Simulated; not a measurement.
# VK3O8C, r2SCAN: a self-consistent calculation at fixed positions

Program: an electronic-structure code (development build), plane waves with its own PAW datasets. The cell matches entry 7121125 of the Crystallography Open Database, at 1.000 times its volume per atom.

## Input

Lengths are in Å, energies in eV and positions fractional. Keys for the starting density, mixing and convergence are left out.

```yaml
crystal:
  lattice:
    - [4.5, 4.6485, 0.0]
    - [4.5, -4.6485, 0.0]
    - [3.0415, 0.0, -4.70324]
  atoms:
    - { symbol: V, position: [0.41528, 0.41528, 0.79619] }
    - { symbol: K, position: [0.0055, 0.0055, 0.7153] }
    - { symbol: K, position: [0.77035, 0.33365, 0.15714] }
    - { symbol: K, position: [0.33365, 0.77035, 0.15714] }
    - { symbol: O, position: [0.3083, 0.3083, 0.1407] }
    - { symbol: O, position: [0.6639, 0.6639, 0.7278] }
    - { symbol: O, position: [0.6616, 0.6616, 0.3377] }
    - { symbol: O, position: [0.9232, 0.9232, 0.304] }
    - { symbol: O, position: [0.4437, 0.1649, 0.7023] }
    - { symbol: O, position: [0.1649, 0.4437, 0.7023] }
    - { symbol: O, position: [0.6468, 0.232, 0.7336] }
    - { symbol: O, position: [0.232, 0.6468, 0.7336] }
    - { symbol: C, position: [0.7554, 0.7554, 0.446] }
kpoints:
  mp_grid: { grid: [3, 3, 4], shift: [0.0, 0.0, 0.0] }
magnetization:
  spin_polarized: false
scf:
  occupations: { method: fermi_dirac }
  lower_state_search: "off"
hamiltonian:
  pseudopotentials: { kind: paw }
  xc: r2scan
basis:
  ecutwfc: 500
```

## Result

- Free energy: -12347.5289 eV per cell, -949.8099 eV per atom (its zero depends on the PAW datasets)
- Energy extrapolated to zero smearing: -12347.5289 eV per cell
- Valence electrons: 92
- k-points at the start of the run: 14
- Spin: not polarised

Electrons near each atom are the smooth valence density's integral over a sphere (radii in Å: V 1.40, K 1.40, O 0.95, C 1.06). The spheres may overlap, only waves up to 11 Å⁻¹ are summed, and the values aren't ionic charges.

| Atom | Electrons |
|---|---|
| V 1 | 14.20 |
| K 2 | 7.82 |
| K 3 | 7.85 |
| K 4 | 7.85 |
| O 5 | 5.72 |
| O 6 | 5.94 |
| O 7 | 6.00 |
| O 8 | 5.98 |
| O 9 | 5.72 |
| O 10 | 5.72 |
| O 11 | 5.70 |
| O 12 | 5.70 |
| C 13 | 5.93 |

Long-wave Fourier components of the smooth valence density, as the integral over the cell of the density times exp(-iG·r), in electrons:

| h k l | d, Å | Re | Im |
|---|---|---|---|
| 0 1 0 | 5.864 | -12.8 | -2.58 |
| 1 0 0 | 5.864 | -12.8 | -2.58 |
| 0 1 1 | 4.782 | 6.41 | -16.8 |
| 1 0 1 | 4.782 | 6.41 | -16.8 |
| 0 0 1 | 4.703 | 0.11 | 16.4 |
| 1 -1 0 | 4.649 | 18.1 | 0.00 |
| 1 1 1 | 4.298 | -12.5 | 1.99 |
| 1 1 0 | 3.779 | 11.7 | 12.2 |
| 1 -1 1 | 3.306 | -6.72 | 4.24 |
| 1 -1 -1 | 3.306 | -6.72 | -4.24 |
| 0 2 1 | 3.156 | 7.32 | 21.1 |
| 2 0 1 | 3.156 | 7.32 | 21.1 |
| 0 1 -1 | 3.088 | -13.9 | 0.04 |
| 1 0 -1 | 3.088 | -13.9 | 0.04 |

This state isn't known to be the ground state.
